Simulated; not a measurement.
# In2Te4K2, r2SCAN with spin-orbit coupling: a self-consistent calculation at fixed positions

Program: an electronic-structure code (development build), plane waves with its own PAW datasets. The cell is a crystal's, with a point defect. It was generated, and needn't be a real material.

## Input

Lengths are in Å, energies in eV and positions fractional. Keys for the starting density, mixing and convergence are left out.

```yaml
crystal:
  lattice:
    - [-4.189247, 4.10311, 3.66452]
    - [4.217814, -4.143837, 3.744411]
    - [4.26588, 4.220471, -3.711475]
  atoms:
    - { symbol: In, position: [0.764288, 0.248143, 0.51009] }
    - { symbol: In, position: [0.267001, 0.759159, 0.507111] }
    - { symbol: Te, position: [0.663214, 0.172553, 0.849594] }
    - { symbol: K, position: [0.183976, 0.334081, 0.509579] }
    - { symbol: Te, position: [0.320782, 0.815251, 0.142628] }
    - { symbol: Te, position: [0.800084, 0.668805, 0.479623] }
    - { symbol: Te, position: [0.258243, 0.269242, 0.00278] }
    - { symbol: K, position: [0.747917, 0.749148, 0.002052] }
kpoints:
  mp_grid: { grid: [3, 3, 3], shift: [0.5, 0.0, 0.0] }
magnetization:
  noncollinear: true
  spin_orbit: true
scf:
  occupations: { method: cold, width: 0.0417 }
hamiltonian:
  pseudopotentials: { kind: paw_fr }
  xc: r2scan
basis:
  ecutwfc: 500
```

## Result

- Free energy: -42223.6031 eV per cell, -5277.9504 eV per atom (its zero depends on the PAW datasets)
- Energy extrapolated to zero smearing: -42223.6030 eV per cell
- Valence electrons: 108
- k-points at the start of the run: 14
- Spin: spinor wavefunctions, with every site's spin moment under 0.01 μB

Electrons near each atom are the smooth valence density's integral over a sphere (radii in Å: In 1.40, Te 1.40, K 1.40). The spheres may overlap, only waves up to 11 Å⁻¹ are summed, and the values aren't ionic charges.

| Atom | Electrons |
|---|---|
| In 1 | 11.49 |
| In 2 | 11.52 |
| Te 3 | 14.14 |
| K 4 | 7.95 |
| Te 5 | 14.10 |
| Te 6 | 14.05 |
| Te 7 | 13.97 |
| K 8 | 7.84 |

Long-wave Fourier components of the smooth valence density, as the integral over the cell of the density times exp(-iG·r), in electrons:

| h k l | d, Å | Re | Im |
|---|---|---|---|
| 0 0 1 | 5.996 | -5.15 | -0.05 |
| 1 -1 0 | 5.887 | -14.6 | -1.73 |
| 0 1 0 | 5.602 | 0.50 | -0.16 |
| 0 1 -1 | 5.565 | -6.43 | -12.5 |
| 1 0 -1 | 5.558 | 1.76 | -11.8 |
| 1 0 0 | 5.503 | -6.58 | -0.64 |
| 1 -1 -1 | 4.241 | 11.8 | 5.16 |
| 1 -1 1 | 4.161 | 10.5 | 0.28 |
| 1 1 -1 | 3.704 | 4.62 | 4.53 |
| 0 1 1 | 3.389 | 27.8 | -7.02 |
| 1 0 -2 | 3.384 | 27.8 | -0.75 |
| 0 1 -2 | 3.364 | -25.3 | 0.55 |
| 1 -2 0 | 3.363 | -26.5 | 3.07 |
| 1 0 1 | 3.346 | -24.9 | -11.1 |

This state isn't known to be the ground state.
